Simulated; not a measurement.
# O7Be4Te, PBE: a self-consistent calculation at fixed positions

Program: an electronic-structure code (development build), plane waves with its own PAW datasets. The cell matches entry 2106455 of the Crystallography Open Database, at 0.996 times its volume per atom.

## Input

Lengths are in Å, energies in eV and positions fractional. Keys for the starting density, mixing and convergence are left out.

```yaml
crystal:
  lattice:
    - [0.0, 3.78351, 3.78351]
    - [3.78351, 0.0, 3.78351]
    - [3.78351, 3.78351, 0.0]
  atoms:
    - { symbol: O, position: [0.75, 0.75, 0.75] }
    - { symbol: O, position: [0.7468, 0.2532, 0.2532] }
    - { symbol: O, position: [0.7468, 0.2532, 0.7468] }
    - { symbol: O, position: [0.2532, 0.7468, 0.7468] }
    - { symbol: O, position: [0.2532, 0.7468, 0.2532] }
    - { symbol: O, position: [0.7468, 0.7468, 0.2532] }
    - { symbol: O, position: [0.2532, 0.2532, 0.7468] }
    - { symbol: Be, position: [0.627, 0.627, 0.627] }
    - { symbol: Be, position: [0.119, 0.627, 0.627] }
    - { symbol: Be, position: [0.627, 0.627, 0.119] }
    - { symbol: Be, position: [0.627, 0.119, 0.627] }
    - { symbol: Te, position: [0.0, 0.0, 0.0] }
kpoints:
  mp_grid: { grid: [4, 4, 4], shift: [0.0, 0.0, 0.0] }
magnetization:
  spin_polarized: false
scf:
  occupations: { method: fermi_dirac }
  lower_state_search: "off"
hamiltonian:
  pseudopotentials: { kind: paw }
  xc: pbe
basis:
  ecutwfc: 420
```

## Result

- Free energy: -11331.3225 eV per cell, -944.2769 eV per atom (its zero depends on the PAW datasets)
- Energy extrapolated to zero smearing: -11331.3225 eV per cell
- Valence electrons: 66
- k-points at the start of the run: 8
- Spin: not polarised

Electrons near each atom are the smooth valence density's integral over a sphere (radii in Å: O 0.95, Be 1.31, Te 1.40). The spheres may overlap, only waves up to 11 Å⁻¹ are summed, and the values aren't ionic charges.

| Atom | Electrons |
|---|---|
| O 1 | 5.98 |
| O 2 | 5.89 |
| O 3 | 5.89 |
| O 4 | 5.89 |
| O 5 | 5.89 |
| O 6 | 5.89 |
| O 7 | 5.89 |
| Be 8 | 4.60 |
| Be 9 | 4.60 |
| Be 10 | 4.60 |
| Be 11 | 4.60 |
| Te 12 | 15.38 |

Long-wave Fourier components of the smooth valence density, as the integral over the cell of the density times exp(-iG·r), in electrons:

| h k l | d, Å | Re | Im |
|---|---|---|---|
| 0 0 1 | 4.369 | 9.67 | 6.71 |
| 0 1 0 | 4.369 | 9.67 | 6.71 |
| 1 0 0 | 4.369 | 9.67 | 6.71 |
| 1 1 1 | 4.369 | 9.67 | -6.71 |
| 0 1 1 | 3.784 | 15.6 | 0.00 |
| 1 0 1 | 3.784 | 15.6 | 0.00 |
| 1 1 0 | 3.784 | 15.6 | 0.00 |
| 0 1 -1 | 2.675 | 4.03 | 0.00 |
| 1 0 -1 | 2.675 | 4.03 | 0.00 |
| 1 1 2 | 2.675 | 4.03 | 0.00 |
| 1 -1 0 | 2.675 | 4.03 | 0.00 |
| 1 2 1 | 2.675 | 4.03 | 0.00 |
| 2 1 1 | 2.675 | 4.03 | 0.00 |
| 0 1 2 | 2.281 | 7.61 | -3.41 |

This state isn't known to be the ground state.
